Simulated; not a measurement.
# Ir3S2Sn2F6PdZn, BLYP: a self-consistent calculation at fixed positions

Program: an electronic-structure code (development build), plane waves with its own PAW datasets. The cell is a stack of two films. It was generated, and needn't be a real material.

## Input

Lengths are in Å, energies in eV and positions fractional. Keys for the starting density, mixing and convergence are left out.

```yaml
crystal:
  lattice:
    - [5.167585, 0.095096, -0.058197]
    - [-2.496912, 4.586392, 0.13222]
    - [-0.105398, 0.204428, 9.291065]
  atoms:
    - { symbol: Ir, position: [0.738412, 0.408468, 0.181431] }
    - { symbol: Ir, position: [0.937097, 0.25565, 0.443355] }
    - { symbol: Ir, position: [0.209161, 0.39682, 0.174116] }
    - { symbol: S, position: [0.096017, 0.630719, 0.350207] }
    - { symbol: S, position: [0.365454, 0.133221, 0.063222] }
    - { symbol: Sn, position: [0.405506, 0.23028, 0.428056] }
    - { symbol: Sn, position: [0.737497, 0.905225, 0.194241] }
    - { symbol: F, position: [0.375525, 0.332453, 0.805374] }
    - { symbol: F, position: [0.87828, 0.408567, 0.637013] }
    - { symbol: F, position: [0.849784, 0.312875, 0.927215] }
    - { symbol: F, position: [0.982814, 0.95628, 0.576121] }
    - { symbol: F, position: [0.491275, 0.81304, 0.712867] }
    - { symbol: F, position: [0.907107, 0.739345, 0.848385] }
    - { symbol: Pd, position: [0.690222, 0.640239, 0.690028] }
    - { symbol: Zn, position: [0.329988, 0.992892, 0.891719] }
kpoints:
  mp_grid: { grid: [4, 4, 2], shift: [0.0, 0.5, 0.5] }
magnetization:
  spin_polarized: false
scf:
  occupations: { method: fermi_dirac }
  lower_state_search: "off"
hamiltonian:
  pseudopotentials: { kind: paw }
  xc: blyp
basis:
  ecutwfc: 420
```

## Result

- Free energy: -64941.9954 eV per cell, -4329.4664 eV per atom (its zero depends on the PAW datasets)
- Energy extrapolated to zero smearing: -64941.8998 eV per cell
- Valence electrons: 163
- k-points at the start of the run: 16
- Spin: not polarised

Electrons near each atom are the smooth valence density's integral over a sphere (radii in Å: Ir 1.40, S 1.32, Sn 1.40, F 0.96, Pd 1.40, Zn 1.40). The spheres may overlap, only waves up to 11 Å⁻¹ are summed, and the values aren't ionic charges.

| Atom | Electrons |
|---|---|
| Ir 1 | 16.60 |
| Ir 2 | 16.76 |
| Ir 3 | 16.46 |
| S 4 | 6.45 |
| S 5 | 6.53 |
| Sn 6 | 12.40 |
| Sn 7 | 12.40 |
| F 8 | 6.76 |
| F 9 | 6.74 |
| F 10 | 6.62 |
| F 11 | 6.79 |
| F 12 | 6.88 |
| F 13 | 6.84 |
| Pd 14 | 18.82 |
| Zn 15 | 12.34 |

Long-wave Fourier components of the smooth valence density, as its integral over the cell times exp(-iG·r), in electrons:

| h k l | d, Å | Re | Im |
|---|---|---|---|
| 0 0 1 | 9.282 | -3.31 | -5.66 |
| 0 0 2 | 4.641 | -20.9 | -9.08 |
| 0 1 0 | 4.628 | -14.5 | -22.9 |
| 1 0 0 | 4.584 | 4.65 | 18.3 |
| 1 -1 0 | 4.439 | 8.41 | -7.71 |
| 0 1 1 | 4.218 | -25.0 | 10.6 |
| 1 0 1 | 4.112 | -14.8 | -16.1 |
| 1 0 -1 | 4.108 | -5.97 | 1.64 |
| 1 -1 -1 | 4.071 | -23.1 | -17.9 |
| 0 1 -1 | 4.069 | 28.5 | -1.54 |
| 1 -1 1 | 3.940 | 10.1 | 0.55 |
| 0 1 2 | 3.353 | 31.0 | -7.62 |
| 1 -1 -2 | 3.277 | -27.6 | 8.53 |
| 1 0 2 | 3.263 | 35.4 | -12.6 |

This state isn't known to be the ground state.
